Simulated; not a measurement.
# Mn2As2Zn, PBE: a self-consistent calculation at fixed positions

Program: an electronic-structure code (development build), plane waves with its own PAW datasets. The cell is strained, with displaced atoms. It was generated, and needn't be a real material.

## Input

Lengths are in Å, energies in eV and positions fractional. Keys for the starting density, mixing and convergence are left out.

```yaml
crystal:
  lattice:
    - [4.080946, -0.011438, 0.020664]
    - [-2.050379, 3.561218, -0.032748]
    - [0.03313, -0.0415, 6.535044]
  atoms:
    - { symbol: Mn, position: [0.415214, 0.696273, 0.386448] }
    - { symbol: Mn, position: [0.665263, 0.350101, 0.646554] }
    - { symbol: As, position: [0.252124, 0.595295, 0.750301] }
    - { symbol: As, position: [0.671492, 0.343597, 0.218445] }
    - { symbol: Zn, position: [0.035232, 0.021241, 0.029202] }
kpoints:
  mp_grid: { grid: [5, 5, 3], shift: [0.5, 0.5, 0.5] }
magnetization:
  spin_polarized: false
scf:
  occupations: { method: fermi_dirac }
  lower_state_search: "off"
hamiltonian:
  pseudopotentials: { kind: paw }
  xc: pbe
basis:
  ecutwfc: 420
```

## Result

- Free energy: -20826.1970 eV per cell, -4165.2394 eV per atom (its zero depends on the PAW datasets)
- Energy extrapolated to zero smearing: -20826.0365 eV per cell
- Valence electrons: 72
- k-points at the start of the run: 38
- Spin: not polarised

Electrons near each atom are the smooth valence density's integral over a sphere (radii in Å: Mn 1.40, As 1.40, Zn 1.40). The spheres may overlap, only waves up to 11 Å⁻¹ are summed, and the values aren't ionic charges.

| Atom | Electrons |
|---|---|
| Mn 1 | 14.34 |
| Mn 2 | 14.47 |
| As 3 | 14.29 |
| As 4 | 14.11 |
| Zn 5 | 11.02 |

Long-wave Fourier components of the smooth valence density, as its integral over the cell times exp(-iG·r), in electrons:

| h k l | d, Å | Re | Im |
|---|---|---|---|
| 0 0 1 | 6.534 | -5.28 | 0.24 |
| 0 1 0 | 3.555 | -16.8 | -2.65 |
| 1 -1 0 | 3.548 | -8.96 | -0.61 |
| 1 0 0 | 3.531 | -12.1 | 0.72 |
| 0 0 2 | 3.267 | -13.5 | -6.96 |
| 0 1 -1 | 3.140 | 14.7 | 1.98 |
| 1 -1 1 | 3.138 | 8.47 | -9.11 |
| 1 0 1 | 3.110 | 25.4 | 3.28 |
| 0 1 1 | 3.107 | 12.6 | -12.3 |
| 1 0 -1 | 3.103 | 9.39 | -6.40 |
| 1 -1 -1 | 3.098 | 14.5 | 0.05 |
| 1 -1 2 | 2.422 | -3.70 | 3.32 |
| 0 1 -2 | 2.421 | 37.6 | 2.63 |
| 1 0 2 | 2.401 | 24.7 | -6.92 |

This state isn't known to be the ground state.
